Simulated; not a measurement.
# Ta2C2, r2SCAN: a self-consistent calculation at fixed positions

Program: an electronic-structure code (development build), plane waves with its own PAW datasets. The cell is strained, with displaced atoms. It was generated, and needn't be a real material.

## Input

Lengths are in Å, energies in eV and positions fractional. Keys for the starting density, mixing and convergence are left out.

```yaml
crystal:
  lattice:
    - [-2.212526, 4.419373, 2.22255]
    - [2.214933, 0.002355, 2.220248]
    - [2.222111, 2.216891, -0.004823]
  atoms:
    - { symbol: Ta, position: [0.02571, 0.974484, 0.022368] }
    - { symbol: Ta, position: [0.494957, 0.492372, 0.056627] }
    - { symbol: C, position: [0.245637, 0.712119, 0.502305] }
    - { symbol: C, position: [0.751586, 0.294792, 0.457954] }
kpoints:
  mp_grid: { grid: [4, 7, 7], shift: [0.0, 0.5, 0.5] }
magnetization:
  spin_polarized: false
scf:
  occupations: { method: fermi_dirac }
  lower_state_search: "off"
hamiltonian:
  pseudopotentials: { kind: paw }
  xc: r2scan
basis:
  ecutwfc: 500
```

## Result

- Free energy: -20393.8822 eV per cell, -5098.4705 eV per atom (its zero depends on the PAW datasets)
- Energy extrapolated to zero smearing: -20393.8616 eV per cell
- Valence electrons: 34
- k-points at the start of the run: 99
- Spin: not polarised

Electrons near each atom are the smooth valence density's integral over a sphere (radii in Å: Ta 1.40, C 1.06). The spheres may overlap, only waves up to 11 Å⁻¹ are summed, and the values aren't ionic charges.

| Atom | Electrons |
|---|---|
| Ta 1 | 11.75 |
| Ta 2 | 11.73 |
| C 3 | 4.29 |
| C 4 | 4.09 |

Long-wave Fourier components of the smooth valence density, as the integral over the cell of the density times exp(-iG·r), in electrons:

| h k l | d, Å | Re | Im |
|---|---|---|---|
| 1 0 0 | 5.117 | 0.00 | -1.94 |
| 0 1 0 | 2.678 | -1.21 | 0.68 |
| 0 1 1 | 2.675 | 0.80 | 1.93 |
| 1 0 1 | 2.675 | 0.59 | 0.19 |
| 0 0 1 | 2.568 | 6.36 | -3.19 |
| 1 1 1 | 2.561 | 6.46 | -2.72 |
| 2 0 0 | 2.559 | 6.32 | -1.44 |
| 1 -1 0 | 2.557 | 6.46 | -1.93 |
| 1 1 0 | 2.223 | 11.6 | 0.29 |
| 1 -1 -1 | 2.218 | 11.2 | 0.34 |
| 2 0 1 | 2.213 | 10.9 | -2.63 |
| 1 0 -1 | 2.042 | -0.17 | -1.39 |
| 2 1 1 | 2.034 | -0.51 | -0.23 |
| 2 -1 0 | 2.029 | 0.22 | -1.68 |

This state isn't known to be the ground state.
